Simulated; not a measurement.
# Mn2Rh2, PBE: a self-consistent calculation at fixed positions

Program: an electronic-structure code (development build), plane waves with its own PAW datasets. The cell is a known structure type with other elements put in, at an estimated volume, with no exact symmetry. It was generated, and needn't be a real material.

## Input

Lengths are in Å, energies in eV and positions fractional. Keys for the starting density, mixing and convergence are left out.

```yaml
crystal:
  lattice:
    - [3.842048, -0.009786, -0.005499]
    - [-0.009786, 3.876671, 0.004447]
    - [-0.004981, 0.004028, 3.521263]
  atoms:
    - { symbol: Mn, position: [0.495093, 0.49804, 0.008078], spin: 2.56, spin_axis: [0.0, 0.0, 1.0] }
    - { symbol: Rh, position: [0.976055, 0.549227, 0.526526] }
    - { symbol: Rh, position: [0.467622, 0.006242, 0.469325] }
    - { symbol: Mn, position: [0.97685, 0.016445, 0.994393], spin: 2.56, spin_axis: [1.0, 0.0, 0.0] }
kpoints:
  mp_grid: { grid: [5, 5, 5], shift: [0.0, 0.5, 0.5] }
magnetization:
  noncollinear: true
  spin_orbit: false
scf:
  occupations: { method: fermi_dirac, width: 0.1157 }
hamiltonian:
  pseudopotentials: { kind: paw }
  xc: pbe
basis:
  ecutwfc: 420
```

## Result

The moments were held by a constraint that the input above leaves out: spin_locking {"lock_directions": true}.

- Free energy: -20603.9017 eV per cell, -5150.9754 eV per atom (its zero depends on the PAW datasets)
- Energy extrapolated to zero smearing: -20603.8153 eV per cell
- Valence electrons: 64
- k-points at the start of the run: 63
- Spin: spinor wavefunctions
- Total spin moment of the cell: about (3.0, 0.0, 3.0) μB

Electrons near each atom are the smooth valence density's integral over a sphere (radii in Å: Mn 1.40, Rh 1.40). The spheres may overlap, only waves up to 11 Å⁻¹ are summed, and the values aren't ionic charges. The spin moments are the program's own, under a smooth weight round each atom that overlaps its neighbours', so an atom can show some of a neighbour's spin and they needn't add up to the total.

| Atom | Electrons | Spin moment (x, y, z), μB |
|---|---|---|
| Mn 1 | 14.73 | 0.01, 0.00, 2.75 |
| Rh 2 | 16.53 | 0.04, 0.00, 0.04 |
| Rh 3 | 16.53 | 0.05, 0.00, 0.04 |
| Mn 4 | 14.75 | 2.72, 0.00, 0.01 |

Long-wave Fourier components of the smooth valence density, as its integral over the cell times exp(-iG·r), in electrons:

| h k l | d, Å | Re | Im |
|---|---|---|---|
| 0 1 0 | 3.877 | 0.53 | 2.01 |
| 1 0 0 | 3.842 | 0.00 | 0.69 |
| 0 0 1 | 3.521 | -1.03 | -0.49 |
| 1 -1 0 | 2.736 | 0.88 | -4.17 |
| 1 1 0 | 2.722 | 0.12 | 0.78 |
| 0 1 1 | 2.610 | -0.95 | -6.02 |
| 0 1 -1 | 2.603 | 0.09 | -1.06 |
| 1 0 -1 | 2.600 | 0.45 | -2.56 |
| 1 0 1 | 2.592 | -0.87 | 5.65 |
| 1 -1 -1 | 2.164 | 29.3 | 6.99 |
| 1 -1 1 | 2.157 | 29.5 | 7.24 |
| 1 1 -1 | 2.154 | 30.8 | 0.66 |
| 1 1 1 | 2.153 | 29.9 | 0.78 |
| 0 2 0 | 1.938 | 25.7 | -5.47 |
